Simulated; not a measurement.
# Sm3Pd3Te3, PBE: a self-consistent calculation at fixed positions

Program: an electronic-structure code (development build), plane waves with its own PAW datasets. The cell is a known structure type with other elements put in, at an estimated volume. It was generated, and needn't be a real material.

## Input

Lengths are in Å, energies in eV and positions fractional. Keys for the starting density, mixing and convergence are left out.

```yaml
crystal:
  lattice:
    - [3.97585492, 6.88637939, 0.0]
    - [-3.97585492, 6.88637939, 0.0]
    - [0.0, 0.0, 3.97533709]
  atoms:
    - { symbol: Sm, position: [0.6, 0.4, 0.5], spin: 5.0 }
    - { symbol: Sm, position: [0.4, 0.0, 0.5], spin: 5.0 }
    - { symbol: Sm, position: [0.0, 0.6, 0.5], spin: 5.0 }
    - { symbol: Pd, position: [0.0, 0.0, 0.5], spin: 1.0 }
    - { symbol: Pd, position: [0.3333, 0.3334, 0.0], spin: 1.0 }
    - { symbol: Pd, position: [0.6667, 0.6666, 0.0], spin: 1.0 }
    - { symbol: Te, position: [0.26, 0.74, 0.0] }
    - { symbol: Te, position: [0.74, 0.0, 0.0] }
    - { symbol: Te, position: [0.0, 0.26, 0.0] }
kpoints:
  mp_grid: { grid: [3, 3, 5], shift: [0.0, 0.0, 0.5] }
magnetization:
  spin_polarized: true
scf:
  occupations: { method: fermi_dirac }
hamiltonian:
  pseudopotentials: { kind: paw }
  xc: pbe
basis:
  ecutwfc: 420
```

## Result

- Free energy: -66600.7410 eV per cell, -7400.0823 eV per atom (its zero depends on the PAW datasets)
- Energy extrapolated to zero smearing: -66600.3546 eV per cell
- Valence electrons: 150
- k-points at the start of the run: 23 (the crystal's symmetry wasn't imposed)
- Spin: collinear
- Total spin moment of the cell: about 17.5 μB

Electrons near each atom are the smooth valence density's integral over a sphere (radii in Å: Sm 1.40, Pd 1.40, Te 1.40). The spheres may overlap, only waves up to 11 Å⁻¹ are summed, and the values aren't ionic charges. The spin moments are the program's own, from other spheres that don't overlap.

| Atom | Electrons | Spin moment, μB |
|---|---|---|
| Sm 1 | 13.74 | 5.66 |
| Sm 2 | 13.74 | 5.66 |
| Sm 3 | 13.74 | 5.66 |
| Pd 4 | 17.34 | -0.05 |
| Pd 5 | 17.24 | -0.02 |
| Pd 6 | 17.24 | -0.02 |
| Te 7 | 14.15 | -0.04 |
| Te 8 | 14.15 | -0.04 |
| Te 9 | 14.15 | -0.04 |

Long-wave Fourier components of the smooth valence density, as its integral over the cell times exp(-iG·r), in electrons:

| h k l | d, Å | Re | Im |
|---|---|---|---|
| 0 1 0 | 6.886 | 3.84 | 0.00 |
| 1 0 0 | 6.886 | 3.85 | 0.00 |
| 1 1 0 | 6.886 | 3.85 | 0.00 |
| 1 -1 0 | 3.976 | 14.7 | 1.30 |
| 1 2 0 | 3.976 | 14.7 | 1.30 |
| 2 1 0 | 3.976 | 14.7 | -1.30 |
| 0 0 1 | 3.975 | 15.7 | 0.00 |
| 0 2 0 | 3.443 | 5.63 | 0.00 |
| 2 0 0 | 3.443 | 5.60 | 0.00 |
| 2 2 0 | 3.443 | 5.60 | 0.00 |
| 0 1 1 | 3.443 | -10.6 | 0.00 |
| 0 1 -1 | 3.443 | -10.6 | 0.00 |
| 1 0 1 | 3.443 | -10.5 | 0.00 |
| 1 0 -1 | 3.443 | -10.5 | 0.00 |

This state isn't known to be the ground state. An open f shell has many self-consistent states, and a run often ends in a higher one.
